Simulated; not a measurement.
# Sr2B4Ir4, r2SCAN: a self-consistent calculation at fixed positions

Program: an electronic-structure code (development build), plane waves with its own PAW datasets. The cell is disordered. It was generated, and needn't be a real material.

## Input

Lengths are in Å, energies in eV and positions fractional. Keys for the starting density, mixing and convergence are left out.

```yaml
crystal:
  lattice:
    - [4.562929, 0.113662, 0.351412]
    - [-0.485494, 6.835104, 1.069518]
    - [-0.328355, 1.135923, 5.503845]
  atoms:
    - { symbol: Sr, position: [0.654529, 0.859051, 0.272098] }
    - { symbol: Sr, position: [0.364147, 0.192952, 0.491816] }
    - { symbol: B, position: [0.250816, 0.571559, 0.434062] }
    - { symbol: B, position: [0.803028, 0.008948, 0.786733] }
    - { symbol: B, position: [0.053438, 0.651119, 0.114872] }
    - { symbol: B, position: [0.563963, 0.210561, 0.933708] }
    - { symbol: Ir, position: [0.075683, 0.196298, 0.997254] }
    - { symbol: Ir, position: [0.444116, 0.514335, 0.976703] }
    - { symbol: Ir, position: [0.808377, 0.456495, 0.619368] }
    - { symbol: Ir, position: [0.08313, 0.774301, 0.680685] }
kpoints:
  mp_grid: { grid: [4, 3, 4], shift: [0.5, 0.5, 0.0] }
magnetization:
  spin_polarized: false
scf:
  occupations: { method: fermi_dirac }
  lower_state_search: "off"
hamiltonian:
  pseudopotentials: { kind: paw }
  xc: r2scan
basis:
  ecutwfc: 500
```

## Result

- Free energy: -55524.2880 eV per cell, -5552.4288 eV per atom (its zero depends on the PAW datasets)
- Energy extrapolated to zero smearing: -55524.1781 eV per cell
- Valence electrons: 100
- k-points at the start of the run: 24
- Spin: not polarised

Electrons near each atom are the smooth valence density's integral over a sphere (radii in Å: Sr 1.40, B 1.15, Ir 1.40). The spheres may overlap, only waves up to 11 Å⁻¹ are summed, and the values aren't ionic charges.

| Atom | Electrons |
|---|---|
| Sr 1 | 8.32 |
| Sr 2 | 8.28 |
| B 3 | 2.61 |
| B 4 | 2.44 |
| B 5 | 2.48 |
| B 6 | 2.83 |
| Ir 7 | 16.00 |
| Ir 8 | 15.89 |
| Ir 9 | 16.06 |
| Ir 10 | 15.97 |

Long-wave Fourier components of the smooth valence density, as its integral over the cell times exp(-iG·r), in electrons:

| h k l | d, Å | Re | Im |
|---|---|---|---|
| 0 1 0 | 6.481 | -14.7 | -2.83 |
| 0 0 1 | 5.262 | 5.60 | 17.8 |
| 0 1 1 | 5.056 | -3.46 | -20.3 |
| 1 0 0 | 4.572 | 8.07 | -4.49 |
| 1 -1 0 | 3.816 | 9.91 | -6.13 |
| 1 1 0 | 3.661 | 6.12 | -2.18 |
| 0 1 -1 | 3.519 | 1.12 | -0.93 |
| 1 0 1 | 3.515 | -3.58 | 3.54 |
| 1 1 1 | 3.392 | 11.4 | 9.20 |
| 1 0 -1 | 3.391 | -3.68 | -20.9 |
| 1 -1 -1 | 3.391 | 2.11 | 31.4 |
| 0 2 1 | 3.338 | -0.81 | -11.9 |
| 0 2 0 | 3.240 | -3.11 | -1.55 |
| 1 -1 1 | 2.856 | 33.5 | 14.8 |

This state isn't known to be the ground state.
